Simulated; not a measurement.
# LiBa2OsO6, r2SCAN: a self-consistent calculation at fixed positions

Program: an electronic-structure code (development build), plane waves with its own PAW datasets. The cell is a slab in vacuum. It was generated, and needn't be a real material.

## Input

Lengths are in Å, energies in eV and positions fractional. Keys for the starting density, mixing and convergence are left out.

```yaml
crystal:
  lattice:
    - [5.694332, 0.0, 0.0]
    - [-0.093592, 5.638591, 0.0]
    - [0.0, 0.0, 14.712978]
  atoms:
    - { symbol: Li, position: [0.413673, 0.390655, 0.074908] }
    - { symbol: Ba, position: [0.866429, 0.372604, 0.197208] }
    - { symbol: Ba, position: [0.407401, 0.871488, 0.200783] }
    - { symbol: Os, position: [0.889066, 0.931434, 0.07345] }
    - { symbol: O, position: [0.088495, 0.137518, 0.065353] }
    - { symbol: O, position: [0.682062, 0.123156, 0.078762] }
    - { symbol: O, position: [0.664813, 0.656111, 0.05359] }
    - { symbol: O, position: [0.117662, 0.629692, 0.054629] }
    - { symbol: O, position: [0.904199, 0.876289, 0.19083] }
    - { symbol: O, position: [0.395671, 0.361651, 0.21027] }
kpoints:
  mp_grid: { grid: [3, 3, 1], shift: [0.0, 0.5, 0.0] }
magnetization:
  spin_polarized: false
scf:
  occupations: { method: fermi_dirac, width: 0.0346 }
  lower_state_search: "off"
hamiltonian:
  pseudopotentials: { kind: paw }
  xc: r2scan
basis:
  ecutwfc: 500
```

## Result

- Free energy: -26941.2810 eV per cell, -2694.1281 eV per atom (its zero depends on the PAW datasets)
- Energy extrapolated to zero smearing: -26941.2598 eV per cell
- Valence electrons: 75
- k-points at the start of the run: 5
- Spin: not polarised

Electrons near each atom are the smooth valence density's integral over a sphere (radii in Å: Li 1.40, Ba 1.40, Os 1.40, O 0.95). The spheres may overlap, only waves up to 11 Å⁻¹ are summed, and the values aren't ionic charges.

| Atom | Electrons |
|---|---|
| Li 1 | 3.04 |
| Ba 2 | 7.42 |
| Ba 3 | 7.36 |
| Os 4 | 17.21 |
| O 5 | 5.96 |
| O 6 | 6.05 |
| O 7 | 5.59 |
| O 8 | 5.51 |
| O 9 | 5.83 |
| O 10 | 5.56 |

Long-wave Fourier components of the smooth valence density, as its integral over the cell times exp(-iG·r), in electrons:

| h k l | d, Å | Re | Im |
|---|---|---|---|
| 0 0 1 | 14.713 | 48.2 | -46.5 |
| 0 0 2 | 7.356 | 3.92 | -46.3 |
| 1 0 0 | 5.694 | 10.4 | 11.2 |
| 0 1 0 | 5.639 | 10.4 | 4.15 |
| 1 0 1 | 5.310 | 16.0 | 6.37 |
| 1 0 -1 | 5.310 | 5.42 | 13.0 |
| 0 1 1 | 5.265 | 9.46 | -0.43 |
| 0 1 -1 | 5.265 | 8.71 | 10.1 |
| 0 0 3 | 4.904 | -8.64 | -20.4 |
| 1 0 2 | 4.503 | 17.7 | -3.10 |
| 1 0 -2 | 4.503 | -0.34 | 13.8 |
| 0 1 2 | 4.475 | 7.23 | -4.39 |
| 0 1 -2 | 4.475 | 2.34 | 14.3 |
| 1 -1 0 | 4.040 | 12.8 | 4.24 |

This state isn't known to be the ground state.
